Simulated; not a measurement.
# Ga4O6, a composed functional: a self-consistent calculation at fixed positions

Program: an electronic-structure code (development build), plane waves with its own PAW datasets. The cell matches entry 1538347 of the Crystallography Open Database, at 1.026 times its volume per atom.

## Input

Lengths are in Å, energies in eV and positions fractional. Keys for the starting density, mixing and convergence are left out.

```yaml
crystal:
  lattice:
    - [2.512579, 4.351913, 0.0]
    - [-2.512579, 4.351913, 0.0]
    - [-2.512579, 1.450634, 4.516006]
  atoms:
    - { symbol: Ga, position: [0.3554, 0.2892, 0.0662] }
    - { symbol: Ga, position: [0.1446, 0.7108, 0.4338] }
    - { symbol: Ga, position: [0.6446, 0.7108, 0.9338] }
    - { symbol: Ga, position: [0.8554, 0.2892, 0.5662] }
    - { symbol: O, position: [0.5549, 0.1951, 0.75] }
    - { symbol: O, position: [0.25, 0.8049, 0.75] }
    - { symbol: O, position: [0.9451, 0.5, 0.75] }
    - { symbol: O, position: [0.4451, 0.8049, 0.25] }
    - { symbol: O, position: [0.75, 0.1951, 0.25] }
    - { symbol: O, position: [0.0549, 0.5, 0.25] }
kpoints:
  mp_grid: { grid: [3, 3, 2], shift: [0, 0, 0] }
magnetization:
  spin_polarized: false
scf:
  occupations: { method: fermi_dirac }
hamiltonian:
  pseudopotentials: { kind: paw }
  xc:
    exchange: pbe
    correlation: pbe
    exx: { coeff: 0.154, omega: 0.213 }
basis:
  ecutwfc: 420
```

## Result

The hybrid ran on the mesh above. Its free energy and density were then corrected to a 4×5×4 mesh, by adding the change that a PBE run showed between the two meshes.

- Free energy: -18540.4895 eV per cell, -1854.0490 eV per atom (its zero depends on the PAW datasets)
- Valence electrons: 88
- k-points at the start of the run: 8
- Spin: not polarised

Electrons near each atom are the smooth valence density's integral over a sphere (radii in Å: Ga 1.40, O 0.95). The spheres may overlap, only waves up to 11 Å⁻¹ are summed, and the values aren't ionic charges.

| Atom | Electrons |
|---|---|
| Ga 1 | 12.78 |
| Ga 2 | 12.78 |
| Ga 3 | 12.78 |
| Ga 4 | 12.78 |
| O 5 | 5.79 |
| O 6 | 5.79 |
| O 7 | 5.79 |
| O 8 | 5.79 |
| O 9 | 5.79 |
| O 10 | 5.79 |

Long-wave Fourier components of the smooth valence density, as its integral over the cell times exp(-iG·r), in electrons:

| h k l | d, Å | Re | Im |
|---|---|---|---|
| 0 1 0 | 3.661 | -12.8 | 0.00 |
| 1 0 -1 | 3.661 | -12.8 | 0.00 |
| 1 1 1 | 3.661 | -12.8 | 0.00 |
| 1 0 1 | 2.673 | -27.0 | 0.00 |
| 0 1 2 | 2.673 | -27.0 | 0.00 |
| 1 1 -1 | 2.673 | -27.0 | 0.00 |
| 1 -1 -1 | 2.513 | 21.1 | 0.00 |
| 2 1 0 | 2.513 | 21.1 | 0.00 |
| 1 2 1 | 2.513 | 21.1 | 0.00 |
| 0 0 2 | 2.258 | -0.65 | 0.00 |
| 1 -1 0 | 2.196 | -17.3 | 0.00 |
| 1 -1 -2 | 2.196 | 17.3 | 0.00 |
| 1 2 0 | 2.196 | 17.3 | 0.00 |
| 2 1 1 | 2.196 | 17.3 | 0.00 |

This state isn't known to be the ground state.
